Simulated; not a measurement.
# Eu2Lu2Cu2Te6, revPBE: a self-consistent calculation at fixed positions

Program: an electronic-structure code (development build), plane waves with its own PAW datasets. The cell is disordered. It was generated, and needn't be a real material.

## Input

Lengths are in Å, energies in eV and positions fractional. Keys for the starting density, mixing and convergence are left out.

```yaml
crystal:
  lattice:
    - [6.943112, -1.251036, -0.543966]
    - [-1.526378, 6.782571, -0.928443]
    - [0.475074, -0.022874, 8.073829]
  atoms:
    - { symbol: Eu, position: [0.523523, 0.334407, 0.130533] }
    - { symbol: Eu, position: [0.32215, 0.194297, 0.690353] }
    - { symbol: Lu, position: [0.811629, 0.430283, 0.526843] }
    - { symbol: Lu, position: [0.686262, 0.833633, 0.426894] }
    - { symbol: Cu, position: [0.117494, 0.121098, 0.319237] }
    - { symbol: Cu, position: [0.935086, 0.831285, 0.813847] }
    - { symbol: Te, position: [0.733375, 0.113167, 0.777791] }
    - { symbol: Te, position: [0.100296, 0.376037, 0.987867] }
    - { symbol: Te, position: [0.364728, 0.783309, 0.915262] }
    - { symbol: Te, position: [0.216191, 0.559393, 0.335388] }
    - { symbol: Te, position: [0.769497, 0.014878, 0.093548] }
    - { symbol: Te, position: [0.973219, 0.708528, 0.13238] }
kpoints:
  mp_grid: { grid: [3, 3, 3], shift: [0.0, 0.5, 0.0] }
magnetization:
  spin_polarized: false
scf:
  occupations: { method: fermi_dirac }
  lower_state_search: "off"
hamiltonian:
  pseudopotentials: { kind: paw }
  xc: revpbe
basis:
  ecutwfc: 420
```

## Result

- Free energy: -102191.5090 eV per cell, -8515.9591 eV per atom (its zero depends on the PAW datasets)
- Energy extrapolated to zero smearing: -102190.5289 eV per cell
- Valence electrons: 218
- k-points at the start of the run: 14
- Spin: not polarised

Electrons near each atom are the smooth valence density's integral over a sphere (radii in Å: Eu 1.40, Lu 1.40, Cu 1.40, Te 1.40). The spheres may overlap, only waves up to 11 Å⁻¹ are summed, and the values aren't ionic charges.

| Atom | Electrons |
|---|---|
| Eu 1 | 14.73 |
| Eu 2 | 14.70 |
| Lu 3 | 22.67 |
| Lu 4 | 22.70 |
| Cu 5 | 18.27 |
| Cu 6 | 18.20 |
| Te 7 | 14.21 |
| Te 8 | 14.22 |
| Te 9 | 14.07 |
| Te 10 | 14.15 |
| Te 11 | 14.20 |
| Te 12 | 14.11 |

Long-wave Fourier components of the smooth valence density, as its integral over the cell times exp(-iG·r), in electrons:

| h k l | d, Å | Re | Im |
|---|---|---|---|
| 0 0 1 | 7.973 | 4.61 | -11.7 |
| 1 0 0 | 6.540 | 27.5 | 23.5 |
| 0 1 0 | 6.413 | 11.0 | -0.90 |
| 1 -1 0 | 5.821 | 11.4 | 9.82 |
| 0 1 -1 | 5.462 | 6.94 | -8.85 |
| 1 0 -1 | 5.269 | 12.8 | -13.7 |
| 1 -1 1 | 4.891 | 5.48 | -8.51 |
| 1 0 1 | 4.868 | -3.33 | -23.8 |
| 0 1 1 | 4.634 | 13.4 | 18.3 |
| 1 -1 -1 | 4.533 | -21.4 | 20.0 |
| 0 0 2 | 3.987 | 3.17 | 17.2 |
| 1 1 0 | 3.896 | -18.1 | 24.5 |
| 1 1 -1 | 3.727 | 19.7 | 34.8 |
| 0 1 -2 | 3.671 | 3.10 | -8.76 |

This state isn't known to be the ground state.
